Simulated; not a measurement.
# MnAgF3, HSE06: a self-consistent calculation at fixed positions

Program: an electronic-structure code (development build), plane waves with its own PAW datasets. The cell is a known structure type with other elements put in, at an estimated volume. It was generated, and needn't be a real material.

## Input

Lengths are in Å, energies in eV and positions fractional. Keys for the starting density, mixing and convergence are left out.

```yaml
crystal:
  lattice:
    - [3.854312, 0.0, 0.0]
    - [0.0, 3.854312, 0.0]
    - [0.0, 0.0, 3.854312]
  atoms:
    - { symbol: Mn, position: [0.5, 0.5, 0.5] }
    - { symbol: Ag, position: [0.0, 0.0, 0.0] }
    - { symbol: F, position: [0.5, 0.5, 0.0] }
    - { symbol: F, position: [0.0, 0.5, 0.5] }
    - { symbol: F, position: [0.5, 0.0, 0.5] }
kpoints:
  mp_grid: { grid: [3, 3, 3], shift: [0, 0, 0] }
magnetization:
  spin_polarized: false
scf:
  occupations: { method: methfessel_paxton, width: 0.2874 }
hamiltonian:
  pseudopotentials: { kind: paw }
  xc: hse06
basis:
  ecutwfc: 420
```

## Result

The hybrid ran on the mesh above. Its free energy and density were then corrected to a 5×5×5 mesh, by adding the change that a PBE run showed between the two meshes.

- Free energy: -13913.5386 eV per cell, -2782.7077 eV per atom (its zero depends on the PAW datasets)
- Valence electrons: 55
- k-points at the start of the run: 4
- Spin: not polarised

Electrons near each atom are the smooth valence density's integral over a sphere (radii in Å: Mn 1.40, Ag 1.40, F 0.96). The spheres may overlap, only waves up to 11 Å⁻¹ are summed, and the values aren't ionic charges.

| Atom | Electrons |
|---|---|
| Mn 1 | 15.44 |
| Ag 2 | 17.75 |
| F 3 | 6.80 |
| F 4 | 6.80 |
| F 5 | 6.80 |

Long-wave Fourier components of the smooth valence density, as the integral over the cell of the density times exp(-iG·r), in electrons:

| h k l | d, Å | Re | Im |
|---|---|---|---|
| 0 0 1 | 3.854 | -3.12 | 0.00 |
| 0 1 0 | 3.854 | -3.12 | 0.00 |
| 1 0 0 | 3.854 | -3.12 | 0.00 |
| 0 1 1 | 2.725 | 16.4 | 0.00 |
| 0 1 -1 | 2.725 | 16.4 | 0.00 |
| 1 0 1 | 2.725 | 16.4 | 0.00 |
| 1 0 -1 | 2.725 | 16.4 | 0.00 |
| 1 1 0 | 2.725 | 16.4 | 0.00 |
| 1 -1 0 | 2.725 | 16.4 | 0.00 |
| 1 1 1 | 2.225 | 14.7 | 0.00 |
| 1 1 -1 | 2.225 | 14.7 | 0.00 |
| 1 -1 1 | 2.225 | 14.7 | 0.00 |
| 1 -1 -1 | 2.225 | 14.7 | 0.00 |
| 0 0 2 | 1.927 | 26.9 | 0.00 |

This state isn't known to be the ground state. Spin polarisation was switched off, and a magnetic state may lie much lower.
